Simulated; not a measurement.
# Tl2Bi2As2O10, r2SCAN: a self-consistent calculation at fixed positions

Program: an electronic-structure code (development build), plane waves with its own PAW datasets. The cell is a known structure type with other elements put in, at an estimated volume. It was generated, and needn't be a real material.

## Input

Lengths are in Å, energies in eV and positions fractional. Keys for the starting density, mixing and convergence are left out.

```yaml
crystal:
  lattice:
    - [7.111546, 0.0, 0.0]
    - [-2.61143, 6.74735, 0.0]
    - [-0.522748, -2.002795, 5.144739]
  atoms:
    - { symbol: Tl, position: [0.3634, 0.7345, 0.8307] }
    - { symbol: Tl, position: [0.6366, 0.2655, 0.1693] }
    - { symbol: Bi, position: [0.23608, 0.96812, 0.40945] }
    - { symbol: Bi, position: [0.76392, 0.03188, 0.59055] }
    - { symbol: As, position: [0.1864, 0.3875, 0.1578] }
    - { symbol: As, position: [0.8136, 0.6125, 0.8422] }
    - { symbol: O, position: [0.501, 0.05, 0.77] }
    - { symbol: O, position: [0.499, 0.95, 0.23] }
    - { symbol: O, position: [0.228, 0.628, 0.416] }
    - { symbol: O, position: [0.772, 0.372, 0.584] }
    - { symbol: O, position: [0.235, 0.423, 0.864] }
    - { symbol: O, position: [0.765, 0.577, 0.136] }
    - { symbol: O, position: [0.917, 0.202, 0.084] }
    - { symbol: O, position: [0.083, 0.798, 0.916] }
    - { symbol: O, position: [0.347, 0.275, 0.268] }
    - { symbol: O, position: [0.653, 0.725, 0.732] }
kpoints:
  mp_grid: { grid: [3, 3, 4], shift: [0.0, 0.0, 0.0] }
magnetization:
  spin_polarized: false
scf:
  occupations: { method: fermi_dirac }
  lower_state_search: "off"
hamiltonian:
  pseudopotentials: { kind: paw }
  xc: r2scan
basis:
  ecutwfc: 500
```

## Result

- Free energy: -63144.0936 eV per cell, -3946.5059 eV per atom (its zero depends on the PAW datasets)
- Energy extrapolated to zero smearing: -63144.0448 eV per cell
- Valence electrons: 146
- k-points at the start of the run: 19
- Spin: not polarised

Electrons near each atom are the smooth valence density's integral over a sphere (radii in Å: Tl 1.40, Bi 1.40, As 1.40, O 0.95). The spheres may overlap, only waves up to 11 Å⁻¹ are summed, and the values aren't ionic charges.

| Atom | Electrons |
|---|---|
| Tl 1 | 11.42 |
| Tl 2 | 11.42 |
| Bi 3 | 12.55 |
| Bi 4 | 12.55 |
| As 5 | 15.56 |
| As 6 | 15.56 |
| O 7 | 5.69 |
| O 8 | 5.69 |
| O 9 | 5.73 |
| O 10 | 5.73 |
| O 11 | 5.69 |
| O 12 | 5.69 |
| O 13 | 5.68 |
| O 14 | 5.68 |
| O 15 | 5.73 |
| O 16 | 5.73 |

Long-wave Fourier components of the smooth valence density, as its integral over the cell times exp(-iG·r), in electrons:

| h k l | d, Å | Re | Im |
|---|---|---|---|
| 1 0 0 | 6.456 | -7.19 | 0.00 |
| 0 1 0 | 6.288 | -3.43 | 0.00 |
| 1 -1 0 | 5.866 | -17.4 | 0.00 |
| 0 0 1 | 5.145 | 11.6 | 0.00 |
| 0 1 -1 | 4.960 | 7.79 | 0.00 |
| 1 0 -1 | 4.565 | 25.1 | 0.00 |
| 1 -1 1 | 4.145 | 1.10 | 0.00 |
| 1 1 0 | 3.793 | -9.34 | 0.00 |
| 1 1 -1 | 3.751 | -16.6 | 0.00 |
| 1 -1 -1 | 3.640 | 8.62 | 0.00 |
| 1 0 1 | 3.638 | -14.7 | 0.00 |
| 2 -1 0 | 3.518 | 27.3 | 0.00 |
| 1 -2 0 | 3.436 | -23.6 | 0.00 |
| 0 1 1 | 3.420 | -47.4 | 0.00 |

This state isn't known to be the ground state.
